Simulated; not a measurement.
# Ir2V2, PBE: a self-consistent calculation at fixed positions

Program: an electronic-structure code (development build), plane waves with its own PAW datasets. The cell is strained, with displaced atoms. It was generated, and needn't be a real material.

## Input

Lengths are in Å, energies in eV and positions fractional. Keys for the starting density, mixing and convergence are left out.

```yaml
crystal:
  lattice:
    - [2.890971, 3.401991, 0.086169]
    - [2.887059, -3.398638, 0.111558]
    - [-0.095466, 0.010507, -2.828472]
  atoms:
    - { symbol: Ir, position: [0.286421, 0.789014, 0.49299] }
    - { symbol: Ir, position: [0.739248, 0.237928, 0.4243] }
    - { symbol: V, position: [0.290149, 0.262196, 0.870761] }
    - { symbol: V, position: [0.784117, 0.70127, 0.119496] }
kpoints:
  mp_grid: { grid: [4, 4, 6], shift: [0.0, 0.0, 0.0] }
magnetization:
  spin_polarized: false
scf:
  occupations: { method: fermi_dirac }
  lower_state_search: "off"
hamiltonian:
  pseudopotentials: { kind: paw }
  xc: pbe
basis:
  ecutwfc: 420
```

## Result

- Free energy: -29695.9950 eV per cell, -7423.9987 eV per atom (its zero depends on the PAW datasets)
- Energy extrapolated to zero smearing: -29695.9187 eV per cell
- Valence electrons: 60
- k-points at the start of the run: 52
- Spin: not polarised

Electrons near each atom are the smooth valence density's integral over a sphere (radii in Å: Ir 1.40, V 1.40). The spheres may overlap, only waves up to 11 Å⁻¹ are summed, and the values aren't ionic charges.

| Atom | Electrons |
|---|---|
| Ir 1 | 16.32 |
| Ir 2 | 16.39 |
| V 3 | 12.78 |
| V 4 | 12.84 |

Long-wave Fourier components of the smooth valence density, as its integral over the cell times exp(-iG·r), in electrons:

| h k l | d, Å | Re | Im |
|---|---|---|---|
| 1 0 0 | 4.402 | -4.26 | 0.41 |
| 0 1 0 | 4.396 | 0.23 | -0.80 |
| 1 -1 0 | 3.400 | -5.35 | -6.27 |
| 1 1 0 | 2.884 | 2.22 | -1.13 |
| 0 0 1 | 2.824 | -6.39 | -4.38 |
| 0 1 -1 | 2.439 | -10.8 | -1.30 |
| 1 0 -1 | 2.429 | -10.7 | 3.01 |
| 1 0 1 | 2.328 | 14.2 | -0.94 |
| 0 1 1 | 2.317 | 2.13 | 0.18 |
| 2 0 0 | 2.201 | -23.8 | 7.72 |
| 0 2 0 | 2.198 | -23.8 | -0.52 |
| 1 -1 1 | 2.180 | 19.3 | 1.13 |
| 1 -1 -1 | 2.164 | 21.6 | -6.93 |
| 2 -1 0 | 2.111 | 3.21 | -1.15 |

This state isn't known to be the ground state.
